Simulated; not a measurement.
# F6NaBiCs2, PBE: a self-consistent calculation at fixed positions

Program: an electronic-structure code (development build), plane waves with its own PAW datasets. The cell is strained, with displaced atoms. It was generated, and needn't be a real material.

## Input

Lengths are in Å, energies in eV and positions fractional. Keys for the starting density, mixing and convergence are left out.

```yaml
crystal:
  lattice:
    - [-0.067357, 4.617385, 4.449212]
    - [4.320207, -0.110219, 4.492074]
    - [4.196891, 4.536931, 0.013097]
  atoms:
    - { symbol: F, position: [0.767156, 0.232453, 0.238268] }
    - { symbol: F, position: [0.234747, 0.766412, 0.236208] }
    - { symbol: F, position: [0.24641, 0.773646, 0.743808] }
    - { symbol: F, position: [0.765209, 0.249722, 0.75283] }
    - { symbol: F, position: [0.256245, 0.255366, 0.749529] }
    - { symbol: F, position: [0.780272, 0.766615, 0.231534] }
    - { symbol: Na, position: [0.490564, 0.477017, 0.510554] }
    - { symbol: Bi, position: [0.982607, 0.970675, 0.015246] }
    - { symbol: Cs, position: [0.214468, 0.284025, 0.262702] }
    - { symbol: Cs, position: [0.750447, 0.754465, 0.762193] }
kpoints:
  mp_grid: { grid: [4, 4, 4], shift: [0.5, 0.5, 0.0] }
magnetization:
  spin_polarized: false
scf:
  occupations: { method: fermi_dirac }
  lower_state_search: "off"
hamiltonian:
  pseudopotentials: { kind: paw }
  xc: pbe
basis:
  ecutwfc: 420
```

## Result

- Free energy: -30081.6627 eV per cell, -3008.1663 eV per atom (its zero depends on the PAW datasets)
- Energy extrapolated to zero smearing: -30081.6627 eV per cell
- Valence electrons: 84
- k-points at the start of the run: 32
- Spin: not polarised

Electrons near each atom are the smooth valence density's integral over a sphere (radii in Å: F 0.96, Na 1.40, Bi 1.40, Cs 1.40). The spheres may overlap, only waves up to 11 Å⁻¹ are summed, and the values aren't ionic charges.

| Atom | Electrons |
|---|---|
| F 1 | 6.75 |
| F 2 | 6.71 |
| F 3 | 6.76 |
| F 4 | 6.71 |
| F 5 | 6.70 |
| F 6 | 6.87 |
| Na 7 | 8.51 |
| Bi 8 | 13.40 |
| Cs 9 | 6.72 |
| Cs 10 | 6.72 |

Long-wave Fourier components of the smooth valence density, as its integral over the cell times exp(-iG·r), in electrons:

| h k l | d, Å | Re | Im |
|---|---|---|---|
| 0 1 0 | 5.252 | 5.31 | 0.78 |
| 1 0 0 | 5.184 | 8.02 | 0.61 |
| 1 1 1 | 5.083 | 6.22 | 0.89 |
| 0 0 1 | 5.060 | 5.14 | -0.29 |
| 1 0 1 | 4.629 | 20.7 | -1.23 |
| 1 1 0 | 4.464 | 20.1 | 5.57 |
| 0 1 1 | 4.289 | 20.8 | 2.70 |
| 0 1 -1 | 3.223 | 10.3 | 4.99 |
| 1 -1 0 | 3.215 | 10.6 | -0.50 |
| 2 1 1 | 3.203 | 10.6 | 6.30 |
| 1 2 1 | 3.112 | 9.56 | 5.22 |
| 1 1 2 | 3.081 | 9.97 | -1.24 |
| 1 0 -1 | 3.074 | 9.88 | 6.27 |
| 1 -1 1 | 2.804 | 1.83 | -0.14 |

This state isn't known to be the ground state.
